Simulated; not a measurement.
# O8Ni2Na4Si2, r2SCAN: a self-consistent calculation at fixed positions

Program: an electronic-structure code (development build), plane waves with its own PAW datasets. The cell is a known structure type with other elements put in, then strained and with its atoms displaced. It was generated, and needn't be a real material.

## Input

Lengths are in Å, energies in eV and positions fractional. Keys for the starting density, mixing and convergence are left out.

```yaml
crystal:
  lattice:
    - [6.992201, 0.074086, 0.016491]
    - [0.057917, 5.343586, 0.049761]
    - [0.015106, 0.047757, 5.127306]
  atoms:
    - { symbol: O, position: [0.704958, 0.608497, 0.426432] }
    - { symbol: O, position: [0.202764, 0.439533, 0.924277] }
    - { symbol: O, position: [0.29254, 0.730969, 0.322871] }
    - { symbol: O, position: [0.790447, 0.288183, 0.794182] }
    - { symbol: Ni, position: [0.015835, 0.206128, 0.023118] }
    - { symbol: Ni, position: [0.517374, 0.821987, 0.496238] }
    - { symbol: O, position: [0.942454, 0.211817, 0.351614] }
    - { symbol: O, position: [0.426108, 0.763928, 0.845825] }
    - { symbol: O, position: [0.56427, 0.1711, 0.430379] }
    - { symbol: O, position: [0.064861, 0.869386, 0.920042] }
    - { symbol: Na, position: [0.497668, 0.178262, 0.960764] }
    - { symbol: Na, position: [0.989896, 0.768449, 0.479169] }
    - { symbol: Na, position: [0.774729, 0.702652, 0.965583] }
    - { symbol: Na, position: [0.254053, 0.326232, 0.484011] }
    - { symbol: Si, position: [0.267304, 0.677842, 0.993042] }
    - { symbol: Si, position: [0.737423, 0.322091, 0.501174] }
kpoints:
  mp_grid: { grid: [3, 4, 4], shift: [0.5, 0.0, 0.5] }
magnetization:
  spin_polarized: false
scf:
  occupations: { method: fermi_dirac }
  lower_state_search: "off"
hamiltonian:
  pseudopotentials: { kind: paw }
  xc: r2scan
basis:
  ecutwfc: 500
```

## Result

- Free energy: -23478.0556 eV per cell, -1467.3785 eV per atom (its zero depends on the PAW datasets)
- Energy extrapolated to zero smearing: -23477.7715 eV per cell
- Valence electrons: 128
- k-points at the start of the run: 24
- Spin: not polarised

Electrons near each atom are the smooth valence density's integral over a sphere (radii in Å: O 0.95, Ni 1.38, Na 1.40, Si 1.40). The spheres may overlap, only waves up to 11 Å⁻¹ are summed, and the values aren't ionic charges.

| Atom | Electrons |
|---|---|
| O 1 | 5.97 |
| O 2 | 6.07 |
| O 3 | 5.80 |
| O 4 | 5.91 |
| Ni 5 | 18.35 |
| Ni 6 | 18.45 |
| O 7 | 5.84 |
| O 8 | 6.05 |
| O 9 | 5.96 |
| O 10 | 5.78 |
| Na 11 | 8.37 |
| Na 12 | 8.45 |
| Na 13 | 8.36 |
| Na 14 | 8.40 |
| Si 15 | 8.80 |
| Si 16 | 8.11 |

Long-wave Fourier components of the smooth valence density, as its integral over the cell times exp(-iG·r), in electrons:

| h k l | d, Å | Re | Im |
|---|---|---|---|
| 1 0 0 | 6.991 | 0.80 | -0.07 |
| 0 1 0 | 5.342 | 4.46 | 1.21 |
| 0 0 1 | 5.127 | -1.78 | 0.10 |
| 1 1 0 | 4.289 | -4.71 | -17.4 |
| 1 -1 0 | 4.202 | -2.41 | 20.4 |
| 1 0 1 | 4.144 | 21.5 | -8.27 |
| 1 0 -1 | 4.124 | 25.5 | -0.42 |
| 0 1 1 | 3.734 | -1.01 | -21.0 |
| 0 1 -1 | 3.665 | 2.26 | -18.5 |
| 2 0 0 | 3.495 | 22.4 | -2.72 |
| 1 1 1 | 3.319 | 4.71 | -2.84 |
| 1 -1 -1 | 3.268 | 3.54 | 2.17 |
| 1 1 -1 | 3.261 | 10.4 | -1.12 |
| 1 -1 1 | 3.231 | 10.0 | -2.60 |

This state isn't known to be the ground state.
